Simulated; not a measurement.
# H5Cs2Be2, a composed functional: a self-consistent calculation at fixed positions

Program: an electronic-structure code (development build), plane waves with its own PAW datasets. The cell is a crystal's, with a point defect. It was generated, and needn't be a real material.

## Input

Lengths are in Å, energies in eV and positions fractional. Keys for the starting density, mixing and convergence are left out.

```yaml
crystal:
  lattice:
    - [5.017483, 0.001459, 0.001529]
    - [0.001699, 5.783991, -0.020044]
    - [-2.380409, -0.025891, 7.276064]
  atoms:
    - { symbol: H, position: [0.90092, 0.250309, 0.642178] }
    - { symbol: Cs, position: [0.20006, 0.756316, 0.767035] }
    - { symbol: Cs, position: [0.811306, 0.249202, 0.231369] }
    - { symbol: H, position: [0.704678, 0.461729, 0.832211] }
    - { symbol: H, position: [0.297945, 0.946255, 0.176367] }
    - { symbol: H, position: [0.294292, 0.561251, 0.169863] }
    - { symbol: H, position: [0.705894, 0.048116, 0.837674] }
    - { symbol: Be, position: [0.764163, 0.253357, 0.752277] }
    - { symbol: Be, position: [0.242019, 0.732604, 0.243527] }
kpoints:
  mp_grid: { grid: [4, 3, 3], shift: [0.0, 0.5, 0.5] }
magnetization:
  spin_polarized: false
scf:
  occupations: { method: cold, width: 0.045 }
  lower_state_search: "off"
hamiltonian:
  pseudopotentials: { kind: paw }
  xc: { exchange: rpw86, correlation: none }
total_charge: -2
basis:
  ecutwfc: 420
```

## Result

- Free energy: -11541.5651 eV per cell, -1282.3961 eV per atom (its zero depends on the PAW datasets)
- Energy extrapolated to zero smearing: -11541.5647 eV per cell
- Valence electrons: 29
- k-points at the start of the run: 19
- Spin: not polarised

Electrons near each atom are the smooth valence density's integral over a sphere (radii in Å: H 0.66, Cs 1.40, Be 1.31). The spheres may overlap, only waves up to 11 Å⁻¹ are summed, and the values aren't ionic charges.

| Atom | Electrons |
|---|---|
| H 1 | 0.79 |
| Cs 2 | 6.71 |
| Cs 3 | 6.72 |
| H 4 | 0.73 |
| H 5 | 0.73 |
| H 6 | 0.81 |
| H 7 | 0.73 |
| Be 8 | 2.51 |
| Be 9 | 2.28 |

Long-wave Fourier components of the smooth valence density, as its integral over the cell times exp(-iG·r), in electrons:

| h k l | d, Å | Re | Im |
|---|---|---|---|
| 0 0 1 | 7.277 | 2.88 | 0.59 |
| 0 1 0 | 5.784 | 0.07 | -0.64 |
| 1 0 0 | 4.769 | 3.74 | 0.34 |
| 1 0 -1 | 4.717 | -4.66 | -0.40 |
| 0 1 -1 | 4.543 | 6.24 | 0.28 |
| 0 1 1 | 4.513 | -6.10 | 0.73 |
| 1 -1 0 | 3.683 | -11.3 | 0.95 |
| 1 1 0 | 3.677 | 11.3 | -1.07 |
| 1 1 -1 | 3.661 | 3.06 | -0.13 |
| 1 -1 -1 | 3.650 | -3.65 | -0.02 |
| 0 0 2 | 3.638 | -11.8 | -0.78 |
| 1 0 1 | 3.519 | 1.63 | 0.10 |
| 1 0 -2 | 3.457 | -1.58 | 0.68 |
| 0 1 -2 | 3.089 | 1.31 | 0.04 |

This state isn't known to be the ground state.
